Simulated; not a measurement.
# SnAuCd2Se4, BLYP: a self-consistent calculation at fixed positions

Program: an electronic-structure code (development build), plane waves with its own PAW datasets. The cell is a known structure type with other elements put in, then strained and with its atoms displaced. It was generated, and needn't be a real material.

## Input

Lengths are in Å, energies in eV and positions fractional. Keys for the starting density, mixing and convergence are left out.

```yaml
crystal:
  lattice:
    - [-3.594009, 3.733104, 3.252486]
    - [3.753622, -3.86992, 3.596618]
    - [3.683563, 3.959473, -3.411319]
  atoms:
    - { symbol: Sn, position: [0.500295, 0.492779, 0.006262] }
    - { symbol: Au, position: [0.002216, 0.002292, 0.998365] }
    - { symbol: Cd, position: [0.493737, 0.999978, 0.480443] }
    - { symbol: Cd, position: [0.000617, 0.511451, 0.511994] }
    - { symbol: Se, position: [0.561337, 0.550633, 0.643612] }
    - { symbol: Se, position: [0.425729, 0.086519, 0.985915] }
    - { symbol: Se, position: [0.898292, 0.894194, 0.329685] }
    - { symbol: Se, position: [0.106519, 0.418208, 0.016751] }
kpoints:
  mp_grid: { grid: [4, 4, 4], shift: [0.5, 0.5, 0.0] }
magnetization:
  spin_polarized: false
scf:
  occupations: { method: methfessel_paxton, width: 0.0129 }
  lower_state_search: "off"
hamiltonian:
  pseudopotentials: { kind: paw }
  xc: blyp
basis:
  ecutwfc: 420
```

## Result

- Free energy: -57676.0837 eV per cell, -7209.5105 eV per atom (its zero depends on the PAW datasets)
- Energy extrapolated to zero smearing: -57676.0836 eV per cell
- Valence electrons: 137
- k-points at the start of the run: 32
- Spin: not polarised

Electrons near each atom are the smooth valence density's integral over a sphere (radii in Å: Sn 1.40, Au 1.40, Cd 1.40, Se 1.40). The spheres may overlap, only waves up to 11 Å⁻¹ are summed, and the values aren't ionic charges.

| Atom | Electrons |
|---|---|
| Sn 1 | 12.66 |
| Au 2 | 17.98 |
| Cd 3 | 18.53 |
| Cd 4 | 18.54 |
| Se 5 | 14.99 |
| Se 6 | 15.14 |
| Se 7 | 15.11 |
| Se 8 | 15.27 |

Long-wave Fourier components of the smooth valence density, as its integral over the cell times exp(-iG·r), in electrons:

| h k l | d, Å | Re | Im |
|---|---|---|---|
| 0 0 1 | 5.410 | 5.50 | -2.62 |
| 1 -1 0 | 5.276 | 8.05 | -2.55 |
| 0 1 -1 | 5.218 | 3.66 | -2.31 |
| 0 1 0 | 5.159 | 2.34 | -0.60 |
| 1 0 0 | 5.007 | 1.57 | -2.28 |
| 1 0 -1 | 4.913 | 3.02 | -3.30 |
| 1 -1 1 | 3.843 | 31.8 | 2.06 |
| 1 -1 -1 | 3.715 | 26.2 | 3.55 |
| 1 1 -1 | 3.419 | 4.42 | -3.49 |
| 1 -2 1 | 3.103 | 0.37 | -30.1 |
| 0 1 -2 | 3.098 | 3.50 | -42.7 |
| 1 0 1 | 3.062 | 6.65 | -31.5 |
| 0 1 1 | 3.061 | 8.99 | -34.3 |
| 1 -2 0 | 3.055 | -0.16 | -29.5 |

This state isn't known to be the ground state.
